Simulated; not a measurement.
# BCH5, r2SCAN: a self-consistent calculation at fixed positions

Program: an electronic-structure code (development build), plane waves with its own PAW datasets. The system is an isolated atom, molecule or cluster in a periodic box.

## Input

Lengths are in Å, energies in eV and positions fractional. Keys for the starting density, mixing and convergence are left out.

```yaml
crystal:
  lattice:
    - [13.525584, 0.0, 0.0]
    - [0.0, 14.482819, 0.0]
    - [0.0, 0.0, 13.318435]
  atoms:
    - { symbol: B, position: [0.506783384, 0.543181542, 0.483570791] }
    - { symbol: C, position: [0.521444641, 0.436141466, 0.499639219] }
    - { symbol: H, position: [0.433260874, 0.569373694, 0.47596063] }
    - { symbol: H, position: [0.566739126, 0.595375287, 0.47799869] }
    - { symbol: H, position: [0.454722551, 0.404624713, 0.490369166] }
    - { symbol: H, position: [0.563177266, 0.404988003, 0.439999607] }
    - { symbol: H, position: [0.557209501, 0.422459078, 0.560000393] }
kpoints:
  mp_grid: { grid: [1, 1, 1], shift: [0.0, 0.0, 0.0] }
magnetization:
  spin_polarized: false
scf:
  occupations: { method: fixed }
  lower_state_search: "off"
hamiltonian:
  pseudopotentials: { kind: paw }
  xc: r2scan
basis:
  ecutwfc: 500
```

## Result

- Free energy: -487.1967 eV per cell, -69.5995 eV per atom (its zero depends on the PAW datasets)
- Valence electrons: 12
- k-points at the start of the run: 1
- Spin: not polarised

Electrons near each atom are the smooth valence density's integral over a sphere (radii in Å: B 1.15, C 1.06, H 0.66). The spheres may overlap, only waves up to 11 Å⁻¹ are summed, and the values aren't ionic charges.

| Atom | Electrons |
|---|---|
| B 1 | 3.51 |
| C 2 | 4.85 |
| H 3 | 0.92 |
| H 4 | 0.88 |
| H 5 | 0.97 |
| H 6 | 0.88 |
| H 7 | 1.05 |

Long-wave Fourier components of the smooth valence density, as its integral over the cell times exp(-iG·r), in electrons:

| h k l | d, Å | Re | Im |
|---|---|---|---|
| 0 1 0 | 14.483 | -10.6 | -1.31 |
| 1 0 0 | 13.526 | -11.3 | 1.09 |
| 0 0 1 | 13.318 | -11.5 | -0.65 |
| 1 1 0 | 9.885 | 10.3 | 0.35 |
| 1 -1 0 | 9.885 | 9.63 | -2.21 |
| 0 1 1 | 9.803 | 10.3 | 1.79 |
| 0 1 -1 | 9.803 | 9.99 | 0.67 |
| 1 0 1 | 9.490 | 10.9 | -0.41 |
| 1 0 -1 | 9.490 | 10.8 | -1.62 |
| 1 1 1 | 7.938 | -10.0 | -0.85 |
| 1 1 -1 | 7.938 | -9.71 | 0.18 |
| 1 -1 1 | 7.938 | -9.12 | 1.56 |
| 1 -1 -1 | 7.938 | -9.43 | 2.58 |
| 0 2 0 | 7.241 | 6.89 | 2.15 |

This state isn't known to be the ground state.
